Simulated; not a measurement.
# La2V2Os4B, PBE: a self-consistent calculation at fixed positions

Program: an electronic-structure code (development build), plane waves with its own PAW datasets. The cell is a crystal's, with a point defect. It was generated, and needn't be a real material.

## Input

Lengths are in Å, energies in eV and positions fractional. Keys for the starting density, mixing and convergence are left out.

```yaml
crystal:
  lattice:
    - [2.236372, 3.991197, -0.184869]
    - [-2.237244, 3.991701, -0.071296]
    - [-0.228735, -0.297863, 8.935815]
  atoms:
    - { symbol: La, position: [0.335451, 0.345998, 0.234839] }
    - { symbol: La, position: [0.684458, 0.662858, 0.752237] }
    - { symbol: V, position: [0.005113, 0.996401, 0.998523] }
    - { symbol: V, position: [0.032, 0.984969, 0.49866] }
    - { symbol: Os, position: [0.331669, 0.334525, 0.572714] }
    - { symbol: Os, position: [0.661757, 0.653879, 0.078906] }
    - { symbol: Os, position: [0.331842, 0.361237, 0.916823] }
    - { symbol: Os, position: [0.666975, 0.676204, 0.42444] }
    - { symbol: B, position: [0.73944, 0.120263, 0.661202] }
kpoints:
  mp_grid: { grid: [5, 5, 2], shift: [0.0, 0.0, 0.5] }
magnetization:
  spin_polarized: false
scf:
  occupations: { method: fermi_dirac }
  lower_state_search: "off"
hamiltonian:
  pseudopotentials: { kind: paw }
  xc: pbe
basis:
  ecutwfc: 420
```

## Result

- Free energy: -64013.6082 eV per cell, -7112.6231 eV per atom (its zero depends on the PAW datasets)
- Energy extrapolated to zero smearing: -64013.4458 eV per cell
- Valence electrons: 115
- k-points at the start of the run: 25
- Spin: not polarised

Electrons near each atom are the smooth valence density's integral over a sphere (radii in Å: La 1.40, V 1.40, Os 1.40, B 1.15). The spheres may overlap, only waves up to 11 Å⁻¹ are summed, and the values aren't ionic charges.

| Atom | Electrons |
|---|---|
| La 1 | 8.47 |
| La 2 | 8.60 |
| V 3 | 12.18 |
| V 4 | 12.53 |
| Os 5 | 15.35 |
| Os 6 | 14.84 |
| Os 7 | 14.85 |
| Os 8 | 14.79 |
| B 9 | 3.83 |

Long-wave Fourier components of the smooth valence density, as its integral over the cell times exp(-iG·r), in electrons:

| h k l | d, Å | Re | Im |
|---|---|---|---|
| 0 0 1 | 8.913 | -1.02 | 2.52 |
| 0 0 2 | 4.457 | 33.9 | -2.12 |
| 1 1 0 | 3.985 | -5.71 | 1.50 |
| 0 1 0 | 3.903 | -10.0 | 1.01 |
| 1 0 0 | 3.894 | -8.87 | -0.22 |
| 1 1 -1 | 3.730 | 12.1 | -0.40 |
| 1 0 -1 | 3.672 | -6.40 | -0.47 |
| 0 1 1 | 3.592 | 5.56 | 0.70 |
| 0 1 -1 | 3.559 | -12.0 | -0.52 |
| 1 1 1 | 3.552 | -7.58 | 0.90 |
| 1 0 1 | 3.472 | 6.25 | 0.91 |
| 1 1 -2 | 3.072 | 11.2 | -1.13 |
| 1 0 -2 | 3.050 | 8.75 | -3.63 |
| 0 0 3 | 2.971 | -2.13 | 0.05 |

This state isn't known to be the ground state.
